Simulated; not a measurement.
# TmCl2, r2SCAN +U with spin-orbit coupling: a self-consistent calculation at fixed positions

Program: an electronic-structure code (development build), plane waves with its own PAW datasets. The cell is a known structure type with other elements put in, at an estimated volume, with no exact symmetry. It was generated, and needn't be a real material.

## Input

Lengths are in Å, energies in eV and positions fractional. Keys for the starting density, mixing and convergence are left out.

```yaml
crystal:
  lattice:
    - [0.0, 3.35673051, 3.35673051]
    - [3.35673051, 0.0, 3.35673051]
    - [3.35673051, 3.35673051, 0.0]
  atoms:
    - { symbol: Tm, position: [0.029930402, 0.004965109, 0.975096475] }
    - { symbol: Cl, position: [0.259748339, 0.218260629, 0.236285169] }
    - { symbol: Cl, position: [0.744648925, 0.744925635, 0.765042337] }
kpoints:
  mp_grid: { grid: [5, 5, 5], shift: [0.0, 0.0, 0.0] }
magnetization:
  noncollinear: true
  spin_orbit: true
scf:
  occupations: { method: fermi_dirac, width: 0.0259 }
hamiltonian:
  pseudopotentials: { kind: paw_fr }
  xc: r2scan
  hubbard:
    projectors: all-electron-ortho-atomic
    sites: [{ species: Tm, l: f, u_eff: 4.48 }]
basis:
  ecutwfc: 500
```

## Result

- Free energy: -15071.8618 eV per cell, -5023.9539 eV per atom (its zero depends on the PAW datasets)
- Energy extrapolated to zero smearing: -15071.8444 eV per cell
- Valence electrons: 37
- k-points at the start of the run: 63
- Spin: spinor wavefunctions, with every site's spin moment under 0.01 μB

Electrons near each atom are the smooth valence density's integral over a sphere (radii in Å: Tm 1.40, Cl 1.28). The spheres may overlap, only waves up to 11 Å⁻¹ are summed, and the values aren't ionic charges.

| Atom | Electrons |
|---|---|
| Tm 1 | 20.83 |
| Cl 2 | 6.30 |
| Cl 3 | 6.30 |

Eigenvalues of the Hubbard occupation matrices (spin and orbital together):

- Tm 1 4f: 0.50 0.50 1.00 1.00 1.00 1.00 1.00 1.00 1.00 1.00 1.00 1.00 1.00 1.00

Long-wave Fourier components of the smooth valence density, as its integral over the cell times exp(-iG·r), in electrons:

| h k l | d, Å | Re | Im |
|---|---|---|---|
| 0 1 0 | 3.876 | 18.7 | -0.47 |
| 1 0 0 | 3.876 | 17.2 | -3.34 |
| 0 0 1 | 3.876 | 18.6 | 2.79 |
| 1 1 1 | 3.876 | 16.7 | -1.24 |
| 1 1 0 | 3.357 | 8.29 | -4.54 |
| 0 1 1 | 3.357 | 8.68 | 1.21 |
| 1 0 1 | 3.357 | 8.64 | -0.39 |
| 1 2 1 | 2.374 | 18.0 | -0.33 |
| 1 -1 0 | 2.374 | 18.1 | -2.73 |
| 2 1 1 | 2.374 | 17.8 | -3.01 |
| 0 1 -1 | 2.374 | 18.1 | -2.01 |
| 1 0 -1 | 2.374 | 17.5 | -4.68 |
| 1 1 2 | 2.374 | 18.1 | 1.70 |
| 1 2 0 | 2.024 | 11.3 | -3.04 |

A later search on this cell and these settings reached a lower state, so the state above isn't the ground state. An open f shell has many self-consistent states, and a run often ends in a higher one.
